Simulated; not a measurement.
# Nd2Co2SiC, PBE: a self-consistent calculation at fixed positions

Program: an electronic-structure code (development build), plane waves with its own PAW datasets. The cell is strained, with displaced atoms. It was generated, and needn't be a real material.

## Input

Lengths are in Å, energies in eV and positions fractional. Keys for the starting density, mixing and convergence are left out.

```yaml
crystal:
  lattice:
    - [-1.970602, 3.011492, 4.408256]
    - [3.932551, 0.000759, -0.004385]
    - [1.971765, 3.009203, -4.40617]
  atoms:
    - { symbol: Nd, position: [0.308233, 0.825298, 0.697058] }
    - { symbol: Nd, position: [0.677592, 0.199207, 0.291822] }
    - { symbol: Co, position: [0.795389, 0.489812, 0.813802] }
    - { symbol: Co, position: [0.223997, 0.524837, 0.19585] }
    - { symbol: Si, position: [0.006222, 0.019216, 0.984975] }
    - { symbol: C, position: [0.496937, 0.471137, 0.510364] }
kpoints:
  mp_grid: { grid: [4, 5, 4], shift: [0.5, 0.5, 0.5] }
magnetization:
  spin_polarized: true
scf:
  occupations: { method: fermi_dirac }
hamiltonian:
  pseudopotentials: { kind: paw }
  xc: pbe
basis:
  ecutwfc: 420
```

## Result

- Free energy: -25803.6537 eV per cell, -4300.6090 eV per atom (its zero depends on the PAW datasets)
- Energy extrapolated to zero smearing: -25803.4950 eV per cell
- Valence electrons: 70
- k-points at the start of the run: 40
- Spin: collinear
- Total spin moment of the cell: about 6.8 μB

Electrons near each atom are the smooth valence density's integral over a sphere (radii in Å: Nd 1.40, Co 1.39, Si 1.40, C 1.06). The spheres may overlap, only waves up to 11 Å⁻¹ are summed, and the values aren't ionic charges. The spin moments are the program's own, from other spheres that don't overlap.

| Atom | Electrons | Spin moment, μB |
|---|---|---|
| Nd 1 | 11.65 | 3.07 |
| Nd 2 | 11.61 | 3.14 |
| Co 3 | 17.33 | -0.04 |
| Co 4 | 17.33 | -0.06 |
| Si 5 | 3.61 | -0.01 |
| C 6 | 3.98 | -0.01 |

Long-wave Fourier components of the smooth valence density, as its integral over the cell times exp(-iG·r), in electrons:

| h k l | d, Å | Re | Im |
|---|---|---|---|
| 1 0 0 | 4.972 | -2.27 | -0.95 |
| 0 0 1 | 4.969 | 4.19 | -0.07 |
| 1 0 -1 | 4.405 | 20.1 | -1.08 |
| 1 -1 -1 | 3.594 | -23.6 | 0.26 |
| 0 1 0 | 3.588 | -22.1 | 0.05 |
| 0 1 1 | 3.293 | -17.4 | 1.41 |
| 1 -1 0 | 3.292 | -19.3 | -1.97 |
| 1 0 1 | 3.010 | -4.26 | 2.94 |
| 2 0 -1 | 2.640 | 10.4 | 0.05 |
| 2 -1 -1 | 2.640 | 6.57 | 1.07 |
| 1 -1 -2 | 2.639 | 2.48 | -0.10 |
| 1 0 -2 | 2.639 | 19.5 | -0.69 |
| 1 1 0 | 2.636 | 7.64 | 0.33 |
| 0 1 -1 | 2.634 | 0.20 | -0.41 |

This state isn't known to be the ground state. An open f shell has many self-consistent states, and a run often ends in a higher one.
